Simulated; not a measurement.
# Se4Pb2, LC-ωPBE: a self-consistent calculation at fixed positions

Program: an electronic-structure code (development build), plane waves with its own PAW datasets. The cell is a known structure type with other elements put in, at an estimated volume. It was generated, and needn't be a real material.

## Input

Lengths are in Å, energies in eV and positions fractional. Keys for the starting density, mixing and convergence are left out.

```yaml
crystal:
  lattice:
    - [4.188457, 0.0, 0.0]
    - [0.0, 4.188457, 0.0]
    - [0.0, 0.0, 8.557909]
  atoms:
    - { symbol: Se, position: [0.0, 0.0, 0.0] }
    - { symbol: Se, position: [0.5, 0.5, 0.0] }
    - { symbol: Se, position: [0.5, 0.0, 0.63] }
    - { symbol: Se, position: [0.0, 0.5, 0.37] }
    - { symbol: Pb, position: [0.5, 0.0, 0.27] }
    - { symbol: Pb, position: [0.0, 0.5, 0.73] }
kpoints:
  mp_grid: { grid: [3, 3, 1], shift: [0, 0, 0] }
magnetization:
  spin_polarized: false
scf:
  occupations: { method: fermi_dirac, width: 0.0138 }
hamiltonian:
  pseudopotentials: { kind: paw }
  xc: lc_wpbe
basis:
  ecutwfc: 420
```

## Result

The hybrid ran on the mesh above. Its free energy and density were then corrected to a 4×4×2 mesh, by adding the change that a PBE run showed between the two meshes.

- Free energy: -45667.7817 eV per cell, -7611.2969 eV per atom (its zero depends on the PAW datasets)
- Valence electrons: 92
- k-points at the start of the run: 3
- Spin: not polarised

Electrons near each atom are the smooth valence density's integral over a sphere (radii in Å: Se 1.40, Pb 1.40). The spheres may overlap, only waves up to 11 Å⁻¹ are summed, and the values aren't ionic charges.

| Atom | Electrons |
|---|---|
| Se 1 | 14.76 |
| Se 2 | 14.76 |
| Se 3 | 14.90 |
| Se 4 | 14.90 |
| Pb 5 | 11.80 |
| Pb 6 | 11.80 |

Long-wave Fourier components of the smooth valence density, as the integral over the cell of the density times exp(-iG·r), in electrons:

| h k l | d, Å | Re | Im |
|---|---|---|---|
| 0 0 1 | 8.558 | 6.19 | 0.00 |
| 0 0 2 | 4.279 | 5.09 | 0.00 |
| 0 1 1 | 3.762 | 0.00 | 0.17 |
| 0 1 -1 | 3.762 | 0.00 | -0.17 |
| 1 0 1 | 3.762 | 0.00 | -0.17 |
| 1 0 -1 | 3.762 | 0.00 | 0.17 |
| 0 1 2 | 2.993 | 0.00 | -18.1 |
| 0 1 -2 | 2.993 | 0.00 | 18.1 |
| 1 0 2 | 2.993 | 0.00 | 18.1 |
| 1 0 -2 | 2.993 | 0.00 | -18.1 |
| 1 1 0 | 2.962 | -14.6 | 0.00 |
| 1 -1 0 | 2.962 | -14.6 | 0.00 |
| 0 0 3 | 2.853 | 41.9 | 0.00 |
| 1 1 1 | 2.799 | 36.6 | 0.00 |

This state isn't known to be the ground state.
